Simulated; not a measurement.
# Cl2Sb4S2Y2Pt2, r2SCAN: a self-consistent calculation at fixed positions

Program: an electronic-structure code (development build), plane waves with its own PAW datasets. The cell is a stack of two films. It was generated, and needn't be a real material.

## Input

Lengths are in Å, energies in eV and positions fractional. Keys for the starting density, mixing and convergence are left out.

```yaml
crystal:
  lattice:
    - [6.562242, -0.076051, 0.080782]
    - [0.05848, -5.076004, 0.014204]
    - [0.120002, -0.02744, 9.776245]
  atoms:
    - { symbol: Cl, position: [0.393761, 0.817885, 0.108847] }
    - { symbol: Cl, position: [0.888208, 0.286574, 0.323078] }
    - { symbol: Sb, position: [0.778201, 0.607728, 0.101736] }
    - { symbol: Sb, position: [0.272481, 0.51266, 0.32382] }
    - { symbol: S, position: [0.022379, 0.043415, 0.103868] }
    - { symbol: S, position: [0.550776, 0.111377, 0.325308] }
    - { symbol: "Y", position: [0.280238, 0.35306, 0.606265] }
    - { symbol: "Y", position: [0.767138, 0.864312, 0.840327] }
    - { symbol: Sb, position: [0.762602, 0.383824, 0.611369] }
    - { symbol: Sb, position: [0.287784, 0.891848, 0.823073] }
    - { symbol: Pt, position: [0.010247, 0.878558, 0.585108] }
    - { symbol: Pt, position: [0.523464, 0.415111, 0.826405] }
kpoints:
  mp_grid: { grid: [3, 4, 2], shift: [0.0, 0.5, 0.5] }
magnetization:
  spin_polarized: false
scf:
  occupations: { method: cold, width: 0.0109 }
  lower_state_search: "off"
hamiltonian:
  pseudopotentials: { kind: paw }
  xc: r2scan
basis:
  ecutwfc: 500
```

## Result

- Free energy: -62768.9226 eV per cell, -5230.7436 eV per atom (its zero depends on the PAW datasets)
- Energy extrapolated to zero smearing: -62768.9226 eV per cell
- Valence electrons: 144
- k-points at the start of the run: 12
- Spin: not polarised

Electrons near each atom are the smooth valence density's integral over a sphere (radii in Å: Cl 1.28, Sb 1.40, S 1.32, Y 1.40, Pt 1.40). The spheres may overlap, only waves up to 11 Å⁻¹ are summed, and the values aren't ionic charges.

| Atom | Electrons |
|---|---|
| Cl 1 | 6.20 |
| Cl 2 | 6.21 |
| Sb 3 | 12.92 |
| Sb 4 | 12.94 |
| S 5 | 5.07 |
| S 6 | 5.08 |
| Y 7 | 8.86 |
| Y 8 | 8.85 |
| Sb 9 | 13.08 |
| Sb 10 | 13.02 |
| Pt 11 | 16.83 |
| Pt 12 | 17.06 |

Long-wave Fourier components of the smooth valence density, as its integral over the cell times exp(-iG·r), in electrons:

| h k l | d, Å | Re | Im |
|---|---|---|---|
| 0 0 1 | 9.774 | -4.82 | 21.0 |
| 1 0 0 | 6.559 | -2.11 | 2.74 |
| 1 0 1 | 5.509 | -20.0 | 0.13 |
| 1 0 -1 | 5.386 | -15.2 | 15.0 |
| 0 1 0 | 5.075 | -13.8 | 5.99 |
| 0 0 2 | 4.887 | -15.3 | -7.21 |
| 0 1 1 | 4.514 | 3.26 | 24.5 |
| 0 1 -1 | 4.495 | 4.64 | 8.24 |
| 1 1 0 | 4.059 | 23.9 | 1.81 |
| 1 -1 0 | 3.970 | 13.0 | -20.1 |
| 1 0 2 | 3.966 | 32.4 | -18.2 |
| 1 0 -2 | 3.874 | 0.87 | 34.5 |
| 1 1 1 | 3.775 | -10.1 | -0.79 |
| 1 1 -1 | 3.724 | -7.46 | -35.2 |

This state isn't known to be the ground state.
